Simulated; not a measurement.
# Cd2Pd2, PBE: a self-consistent calculation at fixed positions

Program: an electronic-structure code (development build), plane waves with its own PAW datasets. The cell is a slab in vacuum. It was generated, and needn't be a real material.

## Input

Lengths are in Å, energies in eV and positions fractional. Keys for the starting density, mixing and convergence are left out.

```yaml
crystal:
  lattice:
    - [3.099128, 0.0, 0.0]
    - [-0.098829, -3.754561, 0.0]
    - [0.0, 0.0, 21.6724392]
  atoms:
    - { symbol: Cd, position: [0.971865, 0.966496, 0.3922032] }
    - { symbol: Cd, position: [0.024098, 0.992563, 0.53643309] }
    - { symbol: Pd, position: [0.504105, 0.506695, 0.45510752] }
    - { symbol: Pd, position: [0.515963, 0.491808, 0.6077968] }
kpoints:
  mp_grid: { grid: [6, 5, 1], shift: [0.0, 0.5, 0.0] }
magnetization:
  spin_polarized: false
scf:
  occupations: { method: methfessel_paxton, width: 0.031 }
  lower_state_search: "off"
hamiltonian:
  pseudopotentials: { kind: paw }
  xc: pbe
efield:
  axis: 3
  dipole_correction: true
  amplitude: -0.12
basis:
  ecutwfc: 420
```

## Result

- Free energy: -30454.2622 eV per cell, -7613.5655 eV per atom (its zero depends on the PAW datasets)
- Energy extrapolated to zero smearing: -30454.2619 eV per cell
- Valence electrons: 76
- k-points at the start of the run: 16
- Spin: not polarised

Electrons near each atom are the smooth valence density's integral over a sphere (radii in Å: Cd 1.40, Pd 1.40). The spheres may overlap, only waves up to 11 Å⁻¹ are summed, and the values aren't ionic charges.

| Atom | Electrons |
|---|---|
| Cd 1 | 18.74 |
| Cd 2 | 18.72 |
| Pd 3 | 17.19 |
| Pd 4 | 17.02 |

Long-wave Fourier components of the smooth valence density, as its integral over the cell times exp(-iG·r), in electrons:

| h k l | d, Å | Re | Im |
|---|---|---|---|
| 0 0 1 | 21.672 | -65.8 | -1.68 |
| 0 0 2 | 10.836 | 39.9 | 2.62 |
| 0 0 3 | 7.224 | -9.71 | -2.40 |
| 0 0 4 | 5.418 | -12.7 | 1.05 |
| 0 0 5 | 4.335 | 20.9 | 0.98 |
| 0 1 0 | 3.755 | 3.11 | 3.79 |
| 0 1 1 | 3.700 | -0.52 | -13.6 |
| 0 1 -1 | 3.700 | -5.35 | 7.26 |
| 0 0 6 | 3.612 | -15.9 | -3.04 |
| 0 1 2 | 3.548 | -1.16 | 14.9 |
| 0 1 -2 | 3.548 | 6.21 | -11.7 |
| 0 1 3 | 3.332 | 1.17 | -5.19 |
| 0 1 -3 | 3.332 | -5.34 | 5.52 |
| 1 0 0 | 3.098 | 3.24 | 1.84 |

This state isn't known to be the ground state.
